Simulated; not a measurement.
# Br2Ir4Te8, PBE: a self-consistent calculation at fixed positions

Program: an electronic-structure code (development build), plane waves with its own PAW datasets. The cell is a known structure type with other elements put in, then strained and with its atoms displaced. It was generated, and needn't be a real material.

## Input

Lengths are in Å, energies in eV and positions fractional. Keys for the starting density, mixing and convergence are left out.

```yaml
crystal:
  lattice:
    - [-0.015444, 8.122243, 0.050748]
    - [8.253902, -0.015444, 0.000954]
    - [4.118532, 4.01634, -6.007913]
  atoms:
    - { symbol: Br, position: [0.008404, 0.996904, 0.003189] }
    - { symbol: Br, position: [0.742887, 0.228018, 0.50698] }
    - { symbol: Ir, position: [0.854587, 0.600057, 0.780485] }
    - { symbol: Ir, position: [0.368123, 0.631124, 0.239166] }
    - { symbol: Ir, position: [0.341839, 0.58254, 0.804998] }
    - { symbol: Ir, position: [0.386519, 0.139131, 0.215038] }
    - { symbol: Te, position: [0.63758, 0.386396, 0.240377] }
    - { symbol: Te, position: [0.124145, 0.393311, 0.740508] }
    - { symbol: Te, position: [0.168076, 0.387302, 0.212627] }
    - { symbol: Te, position: [0.144047, 0.895964, 0.709082] }
    - { symbol: Te, position: [0.101143, 0.841641, 0.293487] }
    - { symbol: Te, position: [0.629579, 0.379733, 0.772304] }
    - { symbol: Te, position: [0.605265, 0.873629, 0.253665] }
    - { symbol: Te, position: [0.634825, 0.87494, 0.758963] }
kpoints:
  mp_grid: { grid: [3, 3, 3], shift: [0.0, 0.5, 0.5] }
magnetization:
  spin_polarized: false
scf:
  occupations: { method: fermi_dirac }
  lower_state_search: "off"
hamiltonian:
  pseudopotentials: { kind: paw }
  xc: pbe
basis:
  ecutwfc: 420
```

## Result

- Free energy: -109140.6718 eV per cell, -7795.7623 eV per atom (its zero depends on the PAW datasets)
- Energy extrapolated to zero smearing: -109140.4625 eV per cell
- Valence electrons: 210
- k-points at the start of the run: 14
- Spin: not polarised

Electrons near each atom are the smooth valence density's integral over a sphere (radii in Å: Br 1.40, Ir 1.40, Te 1.40). The spheres may overlap, only waves up to 11 Å⁻¹ are summed, and the values aren't ionic charges.

| Atom | Electrons |
|---|---|
| Br 1 | 6.21 |
| Br 2 | 6.33 |
| Ir 3 | 15.79 |
| Ir 4 | 15.70 |
| Ir 5 | 15.78 |
| Ir 6 | 15.73 |
| Te 7 | 14.05 |
| Te 8 | 14.00 |
| Te 9 | 14.19 |
| Te 10 | 13.97 |
| Te 11 | 14.00 |
| Te 12 | 14.10 |
| Te 13 | 14.00 |
| Te 14 | 14.08 |

Long-wave Fourier components of the smooth valence density, as its integral over the cell times exp(-iG·r), in electrons:

| h k l | d, Å | Re | Im |
|---|---|---|---|
| 0 1 0 | 6.813 | -23.5 | 14.1 |
| 0 1 1 | 6.812 | -21.5 | -20.7 |
| 1 0 0 | 6.777 | -17.6 | -17.9 |
| 1 0 1 | 6.699 | -26.3 | 19.1 |
| 0 0 1 | 6.033 | 10.5 | -0.36 |
| 1 -1 0 | 5.800 | -0.98 | -0.41 |
| 1 1 1 | 5.778 | 0.05 | -1.26 |
| 1 -1 -1 | 4.199 | 9.13 | 5.15 |
| 1 1 0 | 4.192 | 7.32 | 8.26 |
| 1 -1 1 | 4.163 | 9.80 | 5.71 |
| 1 1 2 | 4.154 | 9.27 | 7.19 |
| 0 2 1 | 4.127 | 8.21 | 11.2 |
| 2 0 1 | 4.061 | 8.59 | -0.73 |
| 1 0 -1 | 3.622 | 12.3 | -22.7 |

This state isn't known to be the ground state.
